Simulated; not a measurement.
# Si2LuPt2, r2SCAN: a self-consistent calculation at fixed positions

Program: an electronic-structure code (development build), plane waves with its own PAW datasets. The cell matches entry 1538219 of the Crystallography Open Database, at 1.001 times its volume per atom.

## Input

Lengths are in Å, energies in eV and positions fractional. Keys for the starting density, mixing and convergence are left out.

```yaml
crystal:
  lattice:
    - [0.0, 4.096826, 0.0]
    - [4.096826, 0.0, 0.0]
    - [2.048413, 2.048413, -4.971323]
  atoms:
    - { symbol: Si, position: [0.37, 0.37, 0.26] }
    - { symbol: Si, position: [0.63, 0.63, 0.74] }
    - { symbol: Lu, position: [0.0, 0.0, 0.0] }
    - { symbol: Pt, position: [0.75, 0.25, 0.5] }
    - { symbol: Pt, position: [0.25, 0.75, 0.5] }
kpoints:
  mp_grid: { grid: [5, 5, 4], shift: [0.0, 0.0, 0.0] }
magnetization:
  spin_polarized: false
scf:
  occupations: { method: fermi_dirac, width: 0.025 }
  lower_state_search: "off"
hamiltonian:
  pseudopotentials: { kind: paw }
  xc: r2scan
basis:
  ecutwfc: 500
```

## Result

- Free energy: -41100.0999 eV per cell, -8220.0200 eV per atom (its zero depends on the PAW datasets)
- Energy extrapolated to zero smearing: -41100.0979 eV per cell
- Valence electrons: 69
- k-points at the start of the run: 33
- Spin: not polarised

Electrons near each atom are the smooth valence density's integral over a sphere (radii in Å: Si 1.40, Lu 1.40, Pt 1.40). The spheres may overlap, only waves up to 11 Å⁻¹ are summed, and the values aren't ionic charges.

| Atom | Electrons |
|---|---|
| Si 1 | 4.01 |
| Si 2 | 4.01 |
| Lu 3 | 22.76 |
| Pt 4 | 17.46 |
| Pt 5 | 17.46 |

Long-wave Fourier components of the smooth valence density, as its integral over the cell times exp(-iG·r), in electrons:

| h k l | d, Å | Re | Im |
|---|---|---|---|
| 0 0 1 | 4.971 | -8.68 | 0.00 |
| 0 1 0 | 3.788 | 16.8 | 0.00 |
| 0 1 1 | 3.788 | 16.8 | 0.00 |
| 1 0 0 | 3.788 | 16.8 | 0.00 |
| 1 0 1 | 3.788 | 16.8 | 0.00 |
| 1 1 1 | 2.897 | -2.45 | 0.00 |
| 1 -1 0 | 2.897 | -2.45 | 0.00 |
| 0 1 2 | 2.577 | 16.5 | 0.00 |
| 0 1 -1 | 2.577 | 16.5 | 0.00 |
| 1 0 2 | 2.577 | 16.5 | 0.00 |
| 1 0 -1 | 2.577 | 16.5 | 0.00 |
| 1 1 0 | 2.503 | 33.0 | 0.00 |
| 1 1 2 | 2.503 | 33.0 | 0.00 |
| 1 -1 1 | 2.503 | 33.0 | 0.00 |

This state isn't known to be the ground state.
